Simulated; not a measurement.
# P2ZrH2I6, a composed functional: a self-consistent calculation at fixed positions

Program: an electronic-structure code (development build), plane waves with its own PAW datasets. The cell is a known structure type with other elements put in, at an estimated volume. It was generated, and needn't be a real material.

## Input

Lengths are in Å, energies in eV and positions fractional. Keys for the starting density, mixing and convergence are left out.

```yaml
crystal:
  lattice:
    - [7.736739, 0.0, 0.0]
    - [-3.868369, 6.700219, 0.0]
    - [0.0, 0.0, 7.966642]
  atoms:
    - { symbol: P, position: [0.3333, 0.6667, 0.298] }
    - { symbol: P, position: [0.6667, 0.3333, 0.702] }
    - { symbol: Zr, position: [0.0, 0.0, 0.0] }
    - { symbol: H, position: [0.3333, 0.6667, 0.554] }
    - { symbol: H, position: [0.6667, 0.3333, 0.446] }
    - { symbol: I, position: [0.18, 0.82, 0.214] }
    - { symbol: I, position: [0.18, 0.36, 0.214] }
    - { symbol: I, position: [0.64, 0.82, 0.214] }
    - { symbol: I, position: [0.82, 0.18, 0.786] }
    - { symbol: I, position: [0.82, 0.64, 0.786] }
    - { symbol: I, position: [0.36, 0.18, 0.786] }
kpoints:
  mp_grid: { grid: [3, 3, 3], shift: [0.0, 0.0, 0.0] }
magnetization:
  spin_polarized: false
scf:
  occupations: { method: fermi_dirac }
  lower_state_search: "off"
hamiltonian:
  pseudopotentials: { kind: paw }
  xc: { exchange: pbe, correlation: pbe }
basis:
  ecutwfc: 420
```

## Result

- Free energy: -50792.6745 eV per cell, -4617.5159 eV per atom (its zero depends on the PAW datasets)
- Energy extrapolated to zero smearing: -50792.5616 eV per cell
- Valence electrons: 126
- k-points at the start of the run: 10
- Spin: not polarised

Electrons near each atom are the smooth valence density's integral over a sphere (radii in Å: P 1.39, Zr 1.40, H 0.66, I 1.40). The spheres may overlap, only waves up to 11 Å⁻¹ are summed, and the values aren't ionic charges.

| Atom | Electrons |
|---|---|
| P 1 | 5.51 |
| P 2 | 5.51 |
| Zr 3 | 10.04 |
| H 4 | 0.53 |
| H 5 | 0.53 |
| I 6 | 15.35 |
| I 7 | 15.35 |
| I 8 | 15.35 |
| I 9 | 15.35 |
| I 10 | 15.35 |
| I 11 | 15.35 |

Long-wave Fourier components of the smooth valence density, as its integral over the cell times exp(-iG·r), in electrons:

| h k l | d, Å | Re | Im |
|---|---|---|---|
| 0 0 1 | 7.967 | 27.1 | 0.00 |
| 1 0 0 | 6.700 | 11.5 | 0.00 |
| 0 1 0 | 6.700 | 11.5 | 0.00 |
| 1 -1 0 | 6.700 | 11.5 | 0.00 |
| 1 0 1 | 5.128 | -20.9 | 0.00 |
| 1 0 -1 | 5.128 | 45.3 | 0.00 |
| 0 1 1 | 5.128 | 45.3 | 0.00 |
| 0 1 -1 | 5.128 | -20.9 | 0.00 |
| 1 -1 1 | 5.128 | 45.3 | 0.00 |
| 1 -1 -1 | 5.128 | -20.9 | 0.00 |
| 0 0 2 | 3.983 | -61.9 | 0.00 |
| 1 1 0 | 3.868 | -8.31 | 0.00 |
| 2 -1 0 | 3.868 | -8.31 | 0.00 |
| 1 -2 0 | 3.868 | -8.31 | 0.00 |

This state isn't known to be the ground state.
